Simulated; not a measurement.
# Ta2I4O2, PBE: a self-consistent calculation at fixed positions

Program: an electronic-structure code (development build), plane waves with its own PAW datasets. The cell matches entry 2004011 of the Crystallography Open Database, at 1.042 times its volume per atom.

## Input

Lengths are in Å, energies in eV and positions fractional. Keys for the starting density, mixing and convergence are left out.

```yaml
crystal:
  lattice:
    - [0.0, 3.915845, 0.0]
    - [7.757585, -1.957922, 0.0]
    - [2.002496, 0.0, -7.299855]
  atoms:
    - { symbol: Ta, position: [0.00031, 0.00062, 0.7074] }
    - { symbol: Ta, position: [0.99969, 0.99938, 0.2926] }
    - { symbol: I, position: [0.12782, 0.25564, 0.9322] }
    - { symbol: I, position: [0.87218, 0.74436, 0.0678] }
    - { symbol: I, position: [0.15473, 0.30946, 0.4143] }
    - { symbol: I, position: [0.84527, 0.69054, 0.5857] }
    - { symbol: O, position: [0.4977, 0.9954, 0.707] }
    - { symbol: O, position: [0.5023, 0.0046, 0.293] }
kpoints:
  mp_grid: { grid: [5, 3, 3], shift: [0.0, 0.0, 0.0] }
magnetization:
  spin_polarized: false
scf:
  occupations: { method: fermi_dirac }
  lower_state_search: "off"
hamiltonian:
  pseudopotentials: { kind: paw }
  xc: pbe
basis:
  ecutwfc: 420
```

## Result

- Free energy: -51056.5052 eV per cell, -6382.0631 eV per atom (its zero depends on the PAW datasets)
- Energy extrapolated to zero smearing: -51056.5024 eV per cell
- Valence electrons: 106
- k-points at the start of the run: 23
- Spin: not polarised

Electrons near each atom are the smooth valence density's integral over a sphere (radii in Å: Ta 1.40, I 1.40, O 0.95). The spheres may overlap, only waves up to 11 Å⁻¹ are summed, and the values aren't ionic charges.

| Atom | Electrons |
|---|---|
| Ta 1 | 11.32 |
| Ta 2 | 11.32 |
| I 3 | 15.12 |
| I 4 | 15.12 |
| I 5 | 15.15 |
| I 6 | 15.15 |
| O 7 | 5.74 |
| O 8 | 5.74 |

Long-wave Fourier components of the smooth valence density, as the integral over the cell of the density times exp(-iG·r), in electrons:

| h k l | d, Å | Re | Im |
|---|---|---|---|
| 0 1 0 | 7.481 | 21.9 | 0.00 |
| 0 0 1 | 7.300 | -7.38 | 0.00 |
| 0 1 1 | 6.092 | -2.53 | 0.00 |
| 0 1 -1 | 4.646 | 1.56 | 0.00 |
| 1 0 0 | 3.788 | 36.3 | 0.00 |
| 1 -1 0 | 3.788 | 36.3 | 0.00 |
| 0 2 1 | 3.757 | -6.44 | 0.00 |
| 0 2 0 | 3.741 | -15.4 | 0.00 |
| 0 1 2 | 3.687 | 10.7 | 0.00 |
| 0 0 2 | 3.650 | 4.82 | 0.00 |
| 1 -1 -1 | 3.458 | -0.77 | 0.00 |
| 1 0 1 | 3.458 | -0.77 | 0.00 |
| 1 -1 1 | 3.274 | 4.43 | 0.00 |
| 1 0 -1 | 3.274 | 4.43 | 0.00 |

This state isn't known to be the ground state.
